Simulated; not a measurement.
# Cs2InNaF6, PBE: a self-consistent calculation at fixed positions

Program: an electronic-structure code (development build), plane waves with its own PAW datasets. The cell is strained, with displaced atoms. It was generated, and needn't be a real material.

## Input

Lengths are in Å, energies in eV and positions fractional. Keys for the starting density, mixing and convergence are left out.

```yaml
crystal:
  lattice:
    - [0.000137, 4.457949, 4.457171]
    - [4.457784, -0.000588, 4.457896]
    - [4.457618, 4.458509, -0.000423]
  atoms:
    - { symbol: Cs, position: [0.237337, 0.257497, 0.222734] }
    - { symbol: Cs, position: [0.742957, 0.737933, 0.778472] }
    - { symbol: In, position: [0.987932, 0.00906, 0.977008] }
    - { symbol: Na, position: [0.461459, 0.5338, 0.490265] }
    - { symbol: F, position: [0.751961, 0.220234, 0.224978] }
    - { symbol: F, position: [0.247601, 0.776435, 0.273813] }
    - { symbol: F, position: [0.264892, 0.742173, 0.768016] }
    - { symbol: F, position: [0.780505, 0.226001, 0.780422] }
    - { symbol: F, position: [0.20599, 0.285021, 0.753899] }
    - { symbol: F, position: [0.723117, 0.744199, 0.24982] }
kpoints:
  mp_grid: { grid: [4, 4, 4], shift: [0.0, 0.0, 0.0] }
magnetization:
  spin_polarized: false
scf:
  occupations: { method: fermi_dirac }
  lower_state_search: "off"
hamiltonian:
  pseudopotentials: { kind: paw }
  xc: pbe
basis:
  ecutwfc: 420
```

## Result

- Free energy: -23284.8117 eV per cell, -2328.4812 eV per atom (its zero depends on the PAW datasets)
- Energy extrapolated to zero smearing: -23284.8117 eV per cell
- Valence electrons: 82
- k-points at the start of the run: 36
- Spin: not polarised

Electrons near each atom are the smooth valence density's integral over a sphere (radii in Å: Cs 1.40, In 1.40, Na 1.40, F 0.96). The spheres may overlap, only waves up to 11 Å⁻¹ are summed, and the values aren't ionic charges.

| Atom | Electrons |
|---|---|
| Cs 1 | 6.72 |
| Cs 2 | 6.72 |
| In 3 | 11.81 |
| Na 4 | 8.74 |
| F 5 | 6.70 |
| F 6 | 6.69 |
| F 7 | 6.69 |
| F 8 | 6.81 |
| F 9 | 6.69 |
| F 10 | 6.68 |

Long-wave Fourier components of the smooth valence density, as its integral over the cell times exp(-iG·r), in electrons:

| h k l | d, Å | Re | Im |
|---|---|---|---|
| 0 1 0 | 5.148 | 3.09 | 1.39 |
| 0 0 1 | 5.148 | 6.54 | 0.84 |
| 1 1 1 | 5.147 | 2.29 | 1.01 |
| 1 0 0 | 5.147 | 4.27 | -1.08 |
| 1 0 1 | 4.458 | 19.0 | 9.31 |
| 1 1 0 | 4.458 | 19.3 | -2.47 |
| 0 1 1 | 4.458 | 19.2 | -5.75 |
| 0 1 -1 | 3.153 | 9.56 | -3.13 |
| 1 -1 0 | 3.152 | 8.91 | 10.6 |
| 1 1 2 | 3.152 | 10.9 | 8.71 |
| 1 2 1 | 3.152 | 10.1 | -4.99 |
| 2 1 1 | 3.152 | 9.97 | 5.45 |
| 1 0 -1 | 3.152 | 9.94 | 0.27 |
| 1 -1 1 | 2.689 | -3.37 | -0.85 |

This state isn't known to be the ground state.
